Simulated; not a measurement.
# Ba3MgNb2O9, a composed functional +U: a self-consistent calculation at fixed positions

Program: an electronic-structure code (development build), plane waves with its own PAW datasets. The cell matches entry 4000398 of the Crystallography Open Database, at 1.006 times its volume per atom.

## Input

Lengths are in Å, energies in eV and positions fractional. Keys for the starting density, mixing and convergence are left out.

```yaml
crystal:
  lattice:
    - [5.787868, 0.0, 0.0]
    - [-2.893934, 5.012443, 0.0]
    - [0.0, 0.0, 7.102871]
  atoms:
    - { symbol: Ba, position: [0.33333, 0.66667, 0.66814] }
    - { symbol: Ba, position: [0.66667, 0.33333, 0.33186] }
    - { symbol: Ba, position: [0.0, 0.0, 0.0] }
    - { symbol: Mg, position: [0.0, 0.0, 0.5] }
    - { symbol: Nb, position: [0.33333, 0.66667, 0.17921] }
    - { symbol: Nb, position: [0.66667, 0.33333, 0.82079] }
    - { symbol: O, position: [0.5, 0.0, 0.0] }
    - { symbol: O, position: [0.0, 0.5, 0.0] }
    - { symbol: O, position: [0.5, 0.5, 0.0] }
    - { symbol: O, position: [0.17061, 0.34122, 0.3257] }
    - { symbol: O, position: [0.65878, 0.82939, 0.3257] }
    - { symbol: O, position: [0.17061, 0.82939, 0.3257] }
    - { symbol: O, position: [0.34122, 0.17061, 0.6743] }
    - { symbol: O, position: [0.82939, 0.65878, 0.6743] }
    - { symbol: O, position: [0.82939, 0.17061, 0.6743] }
kpoints:
  mp_grid: { grid: [4, 4, 3], shift: [0.0, 0.0, 0.0] }
magnetization:
  spin_polarized: false
scf:
  occupations: { method: fermi_dirac }
  lower_state_search: "off"
hamiltonian:
  pseudopotentials: { kind: paw }
  xc: { exchange: { pbe: 0.57, b88: 0.43 }, correlation: pbesol }
  hubbard:
    projectors: atomic
    sites:
      - { species: Nb, l: d, u_eff: 2.02 }
      - { species: O, l: p, u_eff: 6.05 }
basis:
  ecutwfc: 420
```

## Result

- Free energy: -34100.0834 eV per cell, -2273.3389 eV per atom (its zero depends on the PAW datasets)
- Energy extrapolated to zero smearing: -34100.0834 eV per cell
- Valence electrons: 120
- k-points at the start of the run: 9
- Spin: not polarised

Electrons near each atom are the smooth valence density's integral over a sphere (radii in Å: Ba 1.40, Mg 1.40, Nb 1.40, O 0.95). The spheres may overlap, only waves up to 11 Å⁻¹ are summed, and the values aren't ionic charges.

| Atom | Electrons |
|---|---|
| Ba 1 | 7.37 |
| Ba 2 | 7.37 |
| Ba 3 | 7.38 |
| Mg 4 | 9.51 |
| Nb 5 | 11.83 |
| Nb 6 | 11.83 |
| O 7 | 5.80 |
| O 8 | 5.80 |
| O 9 | 5.80 |
| O 10 | 5.80 |
| O 11 | 5.80 |
| O 12 | 5.80 |
| O 13 | 5.80 |
| O 14 | 5.80 |
| O 15 | 5.80 |

Eigenvalues of the Hubbard occupation matrices (for one spin):

- Nb 5 4d: 0.45 0.45 0.45 0.61 0.61
- Nb 6 4d: 0.45 0.45 0.45 0.61 0.61
- O 7 2p: 0.93 0.94 0.94
- O 8 2p: 0.93 0.94 0.94
- O 9 2p: 0.93 0.94 0.94
- O 10 2p: 0.93 0.93 0.93
- O 11 2p: 0.93 0.93 0.93
- O 12 2p: 0.93 0.93 0.93
- O 13 2p: 0.93 0.93 0.93
- O 14 2p: 0.93 0.93 0.93
- O 15 2p: 0.93 0.93 0.93

Long-wave Fourier components of the smooth valence density, as its integral over the cell times exp(-iG·r), in electrons:

| h k l | d, Å | Re | Im |
|---|---|---|---|
| 0 0 1 | 7.103 | 1.98 | 0.00 |
| 0 1 0 | 5.012 | -2.08 | 0.00 |
| 1 0 0 | 5.012 | -2.08 | 0.00 |
| 1 -1 0 | 5.012 | -2.08 | 0.00 |
| 0 1 1 | 4.095 | 2.96 | 0.00 |
| 0 1 -1 | 4.095 | -24.8 | 0.00 |
| 1 0 1 | 4.095 | -24.8 | 0.00 |
| 1 0 -1 | 4.095 | 2.96 | 0.00 |
| 1 -1 1 | 4.095 | 2.96 | 0.00 |
| 1 -1 -1 | 4.095 | -24.8 | 0.00 |
| 0 0 2 | 3.551 | -4.71 | 0.00 |
| 0 1 2 | 2.898 | 15.7 | 0.00 |
| 0 1 -2 | 2.898 | 2.70 | 0.00 |
| 1 0 2 | 2.898 | 2.70 | 0.00 |

This state isn't known to be the ground state.
